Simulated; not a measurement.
# Bi4Cu4S8, PBE +U: a self-consistent calculation at fixed positions

Program: an electronic-structure code (development build), plane waves with its own PAW datasets. The cell is strained, with displaced atoms. It was generated, and needn't be a real material.

## Input

Lengths are in Å, energies in eV and positions fractional. Keys for the starting density, mixing and convergence are left out.

```yaml
crystal:
  lattice:
    - [6.290967, 0.008853, -0.004135]
    - [0.005622, 3.987788, 0.022476]
    - [-0.009798, 0.083849, 15.015714]
  atoms:
    - { symbol: Bi, position: [0.222333, 0.257037, 0.06965] }
    - { symbol: Bi, position: [0.243417, 0.812638, 0.567117] }
    - { symbol: Bi, position: [0.72402, 0.285296, 0.451442] }
    - { symbol: Bi, position: [0.76151, 0.710706, 0.942341] }
    - { symbol: Cu, position: [0.285634, 0.222039, 0.836179] }
    - { symbol: Cu, position: [0.250041, 0.766562, 0.330901] }
    - { symbol: Cu, position: [0.772047, 0.202767, 0.674168] }
    - { symbol: Cu, position: [0.70279, 0.798531, 0.165046] }
    - { symbol: S, position: [0.865746, 0.28579, 0.830689] }
    - { symbol: S, position: [0.643612, 0.724238, 0.321971] }
    - { symbol: S, position: [0.370895, 0.243209, 0.672945] }
    - { symbol: S, position: [0.136808, 0.744298, 0.175815] }
    - { symbol: S, position: [0.627589, 0.277852, 0.099481] }
    - { symbol: S, position: [0.881769, 0.720679, 0.59586] }
    - { symbol: S, position: [0.161373, 0.258718, 0.400534] }
    - { symbol: S, position: [0.347708, 0.789461, 0.907818] }
kpoints:
  mp_grid: { grid: [3, 5, 2], shift: [0.0, 0.5, 0.0] }
magnetization:
  spin_polarized: true
scf:
  occupations: { method: fermi_dirac }
hamiltonian:
  pseudopotentials: { kind: paw }
  xc: pbe
  hubbard:
    projectors: all-electron-ortho-atomic
    sites: [{ species: Cu, l: d, u_eff: 5.88 }]
basis:
  ecutwfc: 420
```

## Result

- Free energy: -83304.1569 eV per cell, -5206.5098 eV per atom (its zero depends on the PAW datasets)
- Energy extrapolated to zero smearing: -83304.1549 eV per cell
- Valence electrons: 184
- k-points at the start of the run: 16
- Spin: collinear, with every site's spin moment under 0.01 μB

Electrons near each atom are the smooth valence density's integral over a sphere (radii in Å: Bi 1.40, Cu 1.40, S 1.32). The spheres may overlap, only waves up to 11 Å⁻¹ are summed, and the values aren't ionic charges.

| Atom | Electrons |
|---|---|
| Bi 1 | 12.71 |
| Bi 2 | 12.83 |
| Bi 3 | 12.57 |
| Bi 4 | 12.68 |
| Cu 5 | 18.62 |
| Cu 6 | 18.55 |
| Cu 7 | 18.39 |
| Cu 8 | 18.59 |
| S 9 | 5.29 |
| S 10 | 5.22 |
| S 11 | 5.32 |
| S 12 | 5.30 |
| S 13 | 5.39 |
| S 14 | 5.45 |
| S 15 | 5.26 |
| S 16 | 5.43 |

Long-wave Fourier components of the smooth valence density, as the integral over the cell of the density times exp(-iG·r), in electrons:

| h k l | d, Å | Re | Im |
|---|---|---|---|
| 0 0 1 | 15.015 | 1.37 | 0.24 |
| 0 0 2 | 7.508 | -4.32 | -2.85 |
| 1 0 0 | 6.291 | -5.15 | -1.72 |
| 1 0 -1 | 5.805 | -3.47 | -3.42 |
| 1 0 1 | 5.800 | -8.25 | 4.81 |
| 0 0 3 | 5.005 | -2.03 | 0.86 |
| 1 0 -2 | 4.825 | -24.7 | 4.21 |
| 1 0 2 | 4.819 | 31.7 | -1.58 |
| 0 1 0 | 3.988 | 10.8 | -0.72 |
| 1 0 -3 | 3.919 | 1.71 | -2.81 |
| 1 0 3 | 3.914 | 7.88 | 0.17 |
| 0 1 1 | 3.865 | 42.6 | 3.03 |
| 0 1 -1 | 3.843 | -47.2 | -3.29 |
| 0 0 4 | 3.754 | -43.6 | 0.85 |

This state isn't known to be the ground state.
